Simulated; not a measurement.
# Sn3SrNi, PBE: a self-consistent calculation at fixed positions

Program: an electronic-structure code (development build), plane waves with its own PAW datasets. The cell is a crystal's, with a point defect. It was generated, and needn't be a real material.

## Input

Lengths are in Å, energies in eV and positions fractional. Keys for the starting density, mixing and convergence are left out.

```yaml
crystal:
  lattice:
    - [0.016714, 4.767848, -0.068955]
    - [4.728472, 0.016714, -0.182049]
    - [2.581527, 2.471419, -5.713706]
  atoms:
    - { symbol: Sn, position: [0.77205, 0.17203, 0.507658] }
    - { symbol: Sr, position: [0.302164, 0.724521, 0.477418] }
    - { symbol: Sn, position: [0.411686, 0.411193, 0.109528] }
    - { symbol: Ni, position: [0.63342, 0.58954, 0.684251] }
    - { symbol: Sn, position: [0.018251, 0.01189, 0.998537] }
kpoints:
  mp_grid: { grid: [4, 4, 3], shift: [0.0, 0.0, 0.5] }
magnetization:
  spin_polarized: false
scf:
  occupations: { method: fermi_dirac }
  lower_state_search: "off"
hamiltonian:
  pseudopotentials: { kind: paw }
  xc: pbe
basis:
  ecutwfc: 420
```

## Result

- Free energy: -27456.4707 eV per cell, -5491.2941 eV per atom (its zero depends on the PAW datasets)
- Energy extrapolated to zero smearing: -27456.4238 eV per cell
- Valence electrons: 70
- k-points at the start of the run: 26
- Spin: not polarised

Electrons near each atom are the smooth valence density's integral over a sphere (radii in Å: Sn 1.40, Sr 1.40, Ni 1.38). The spheres may overlap, only waves up to 11 Å⁻¹ are summed, and the values aren't ionic charges.

| Atom | Electrons |
|---|---|
| Sn 1 | 12.30 |
| Sr 2 | 8.28 |
| Sn 3 | 12.31 |
| Ni 4 | 17.83 |
| Sn 5 | 12.08 |

Long-wave Fourier components of the smooth valence density, as the integral over the cell of the density times exp(-iG·r), in electrons:

| h k l | d, Å | Re | Im |
|---|---|---|---|
| 0 0 1 | 5.574 | -5.21 | 7.30 |
| 0 1 1 | 4.468 | -4.86 | -11.7 |
| 1 0 1 | 4.428 | -7.25 | -17.9 |
| 1 0 0 | 4.339 | -9.68 | 9.10 |
| 0 1 0 | 4.232 | -7.79 | -0.69 |
| 1 1 1 | 3.362 | 15.2 | 7.47 |
| 1 -1 0 | 3.344 | 19.8 | 3.39 |
| 0 1 2 | 3.033 | 17.0 | 5.79 |
| 1 1 2 | 2.978 | 16.7 | 6.50 |
| 1 0 2 | 2.972 | 17.8 | 8.31 |
| 1 -1 -1 | 2.911 | 15.7 | -12.7 |
| 1 0 -1 | 2.891 | 19.3 | -8.09 |
| 1 -1 1 | 2.826 | 21.7 | 1.70 |
| 0 1 -1 | 2.818 | 12.3 | 1.79 |

This state isn't known to be the ground state. Spin polarisation was switched off, and a magnetic state may lie much lower.
